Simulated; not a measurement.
# In4Sn4Ca2, HSE06: a self-consistent calculation at fixed positions

Program: an electronic-structure code (development build), plane waves with its own PAW datasets. The cell is a known structure type with other elements put in, at an estimated volume. It was generated, and needn't be a real material.

## Input

Lengths are in Å, energies in eV and positions fractional. Keys for the starting density, mixing and convergence are left out.

```yaml
crystal:
  lattice:
    - [4.232608, 0.0, 0.0]
    - [-2.116304, 3.66555, 0.0]
    - [0.0, 0.0, 18.08669]
  atoms:
    - { symbol: In, position: [0.33333, 0.66667, 0.17198] }
    - { symbol: In, position: [0.66667, 0.33333, 0.67198] }
    - { symbol: In, position: [0.33333, 0.66667, 0.32802] }
    - { symbol: In, position: [0.66667, 0.33333, 0.82802] }
    - { symbol: Sn, position: [0.33333, 0.66667, 0.60362] }
    - { symbol: Sn, position: [0.66667, 0.33333, 0.10362] }
    - { symbol: Sn, position: [0.33333, 0.66667, 0.89638] }
    - { symbol: Sn, position: [0.66667, 0.33333, 0.39638] }
    - { symbol: Ca, position: [0.0, 0.0, 0.0] }
    - { symbol: Ca, position: [0.0, 0.0, 0.5] }
kpoints:
  mp_grid: { grid: [3, 3, 1], shift: [0, 0, 0] }
magnetization:
  spin_polarized: false
scf:
  occupations: { method: fermi_dirac }
hamiltonian:
  pseudopotentials: { kind: paw }
  xc: hse06
basis:
  ecutwfc: 420
```

## Result

The hybrid ran on the mesh above. Its free energy and density were then corrected to a 5×5×1 mesh, by adding the change that a PBE run showed between the two meshes.

- Free energy: -50155.7993 eV per cell, -5015.5799 eV per atom (its zero depends on the PAW datasets)
- Valence electrons: 128
- k-points at the start of the run: 3
- Spin: not polarised

Electrons near each atom are the smooth valence density's integral over a sphere (radii in Å: In 1.40, Sn 1.40, Ca 1.40). The spheres may overlap, only waves up to 11 Å⁻¹ are summed, and the values aren't ionic charges.

| Atom | Electrons |
|---|---|
| In 1 | 11.56 |
| In 2 | 11.56 |
| In 3 | 11.56 |
| In 4 | 11.56 |
| Sn 5 | 12.45 |
| Sn 6 | 12.45 |
| Sn 7 | 12.45 |
| Sn 8 | 12.45 |
| Ca 9 | 8.47 |
| Ca 10 | 8.47 |

Long-wave Fourier components of the smooth valence density, as its integral over the cell times exp(-iG·r), in electrons:

| h k l | d, Å | Re | Im |
|---|---|---|---|
| 0 0 2 | 9.043 | 5.21 | 0.00 |
| 0 0 4 | 4.522 | -37.3 | 0.00 |
| 1 0 0 | 3.666 | -23.9 | 0.00 |
| 1 -1 0 | 3.666 | -23.9 | 0.00 |
| 0 1 0 | 3.666 | -23.9 | 0.00 |
| 1 0 1 | 3.592 | -6.79 | 0.00 |
| 1 0 -1 | 3.592 | 6.79 | 0.00 |
| 1 -1 1 | 3.592 | 6.79 | 0.00 |
| 1 -1 -1 | 3.592 | -6.79 | 0.00 |
| 0 1 1 | 3.592 | 6.79 | 0.00 |
| 0 1 -1 | 3.592 | -6.79 | 0.00 |
| 1 0 2 | 3.397 | 16.7 | 0.00 |
| 1 0 -2 | 3.397 | 16.7 | 0.00 |
| 1 -1 2 | 3.397 | 16.7 | 0.00 |

This state isn't known to be the ground state.
